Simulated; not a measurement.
# Ru2Si2Ce, PBE: a self-consistent calculation at fixed positions

Program: an electronic-structure code (development build), plane waves with its own PAW datasets. The cell matches entry 1527725 of the Crystallography Open Database, at 0.996 times its volume per atom.

## Input

Lengths are in Å, energies in eV and positions fractional. Keys for the starting density, mixing and convergence are left out.

```yaml
crystal:
  lattice:
    - [0.0, 4.178823, 0.0]
    - [4.178823, 0.0, 0.0]
    - [2.089412, 2.089412, -4.889773]
  atoms:
    - { symbol: Ru, position: [0.75, 0.25, 0.5] }
    - { symbol: Ru, position: [0.25, 0.75, 0.5] }
    - { symbol: Si, position: [0.3684, 0.3684, 0.2632] }
    - { symbol: Si, position: [0.6316, 0.6316, 0.7368] }
    - { symbol: Ce, position: [0.0, 0.0, 0.0] }
kpoints:
  mp_grid: { grid: [5, 5, 4], shift: [0.5, 0.5, 0.5] }
magnetization:
  spin_polarized: false
scf:
  occupations: { method: fermi_dirac }
  lower_state_search: "off"
hamiltonian:
  pseudopotentials: { kind: paw }
  xc: pbe
basis:
  ecutwfc: 420
```

## Result

- Free energy: -19608.9943 eV per cell, -3921.7989 eV per atom (its zero depends on the PAW datasets)
- Energy extrapolated to zero smearing: -19608.8957 eV per cell
- Valence electrons: 52
- k-points at the start of the run: 30
- Spin: not polarised

Electrons near each atom are the smooth valence density's integral over a sphere (radii in Å: Ru 1.40, Si 1.40, Ce 1.40). The spheres may overlap, only waves up to 11 Å⁻¹ are summed, and the values aren't ionic charges.

| Atom | Electrons |
|---|---|
| Ru 1 | 15.45 |
| Ru 2 | 15.45 |
| Si 3 | 3.93 |
| Si 4 | 3.93 |
| Ce 5 | 9.32 |

Long-wave Fourier components of the smooth valence density, as its integral over the cell times exp(-iG·r), in electrons:

| h k l | d, Å | Re | Im |
|---|---|---|---|
| 0 0 1 | 4.890 | -18.6 | 0.00 |
| 0 1 0 | 3.843 | 3.94 | 0.00 |
| 1 0 0 | 3.843 | 3.94 | 0.00 |
| 0 1 1 | 3.843 | 3.94 | 0.00 |
| 1 0 1 | 3.843 | 3.94 | 0.00 |
| 1 1 1 | 2.955 | -12.6 | 0.00 |
| 1 -1 0 | 2.955 | -12.6 | 0.00 |
| 0 1 2 | 2.570 | 4.33 | 0.00 |
| 0 1 -1 | 2.570 | 4.33 | 0.00 |
| 1 0 2 | 2.570 | 4.33 | 0.00 |
| 1 0 -1 | 2.570 | 4.33 | 0.00 |
| 1 1 0 | 2.529 | 19.2 | 0.00 |
| 1 1 2 | 2.529 | 19.2 | 0.00 |
| 1 -1 1 | 2.529 | 19.2 | 0.00 |

This state isn't known to be the ground state.
